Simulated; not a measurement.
# CaGe2Au2, PBE0 with spin-orbit coupling: a self-consistent calculation at fixed positions

Program: an electronic-structure code (development build), plane waves with its own PAW datasets. The cell is a crystal's, with a point defect. It was generated, and needn't be a real material.

## Input

Lengths are in Å, energies in eV and positions fractional. Keys for the starting density, mixing and convergence are left out.

```yaml
crystal:
  lattice:
    - [0.005919, 4.588699, 0.071937]
    - [4.503405, 0.005919, -0.039887]
    - [2.300717, 2.214248, -5.092768]
  atoms:
    - { symbol: Ca, position: [0.003288, 0.006731, 0.996616] }
    - { symbol: Ge, position: [0.831293, 0.228656, 0.553803] }
    - { symbol: Au, position: [0.198496, 0.712787, 0.523602] }
    - { symbol: Ge, position: [0.436971, 0.411339, 0.200063] }
    - { symbol: Au, position: [0.59919, 0.606869, 0.759363] }
kpoints:
  mp_grid: { grid: [3, 3, 2], shift: [0, 0, 0] }
magnetization:
  noncollinear: true
  spin_orbit: true
scf:
  occupations: { method: fermi_dirac }
hamiltonian:
  pseudopotentials: { kind: paw_fr }
  xc: pbe0
basis:
  ecutwfc: 420
```

## Result

The hybrid ran on the mesh above. Its free energy and density were then corrected to a 4×5×4 mesh, by adding the change that a PBE run showed between the two meshes.

- Free energy: -36734.2734 eV per cell, -7346.8547 eV per atom (its zero depends on the PAW datasets)
- Valence electrons: 76
- k-points at the start of the run: 10
- Spin: spinor wavefunctions, with every site's spin moment under 0.01 μB

Electrons near each atom are the smooth valence density's integral over a sphere (radii in Å: Ca 1.40, Ge 1.40, Au 1.40). The spheres may overlap, only waves up to 11 Å⁻¹ are summed, and the values aren't ionic charges.

| Atom | Electrons |
|---|---|
| Ca 1 | 8.35 |
| Ge 2 | 12.95 |
| Au 3 | 17.99 |
| Ge 4 | 13.03 |
| Au 5 | 18.23 |

Long-wave Fourier components of the smooth valence density, as its integral over the cell times exp(-iG·r), in electrons:

| h k l | d, Å | Re | Im |
|---|---|---|---|
| 0 0 1 | 5.106 | -14.7 | 11.0 |
| 1 0 0 | 4.235 | -5.18 | -0.05 |
| 0 1 1 | 4.148 | -7.88 | -7.29 |
| 1 0 1 | 4.135 | -20.5 | 4.17 |
| 0 1 0 | 4.093 | -15.8 | 5.79 |
| 1 1 1 | 3.218 | 8.49 | 1.06 |
| 1 -1 0 | 3.208 | 7.67 | 4.04 |
| 1 0 -1 | 2.776 | 5.19 | 0.41 |
| 1 -1 -1 | 2.761 | 29.8 | -2.82 |
| 0 1 2 | 2.739 | 12.0 | 3.71 |
| 1 1 0 | 2.735 | 30.9 | -0.85 |
| 1 1 2 | 2.711 | 18.2 | -3.79 |
| 1 0 2 | 2.693 | 26.0 | -6.50 |
| 0 1 -1 | 2.692 | 13.0 | -2.18 |

This state isn't known to be the ground state.
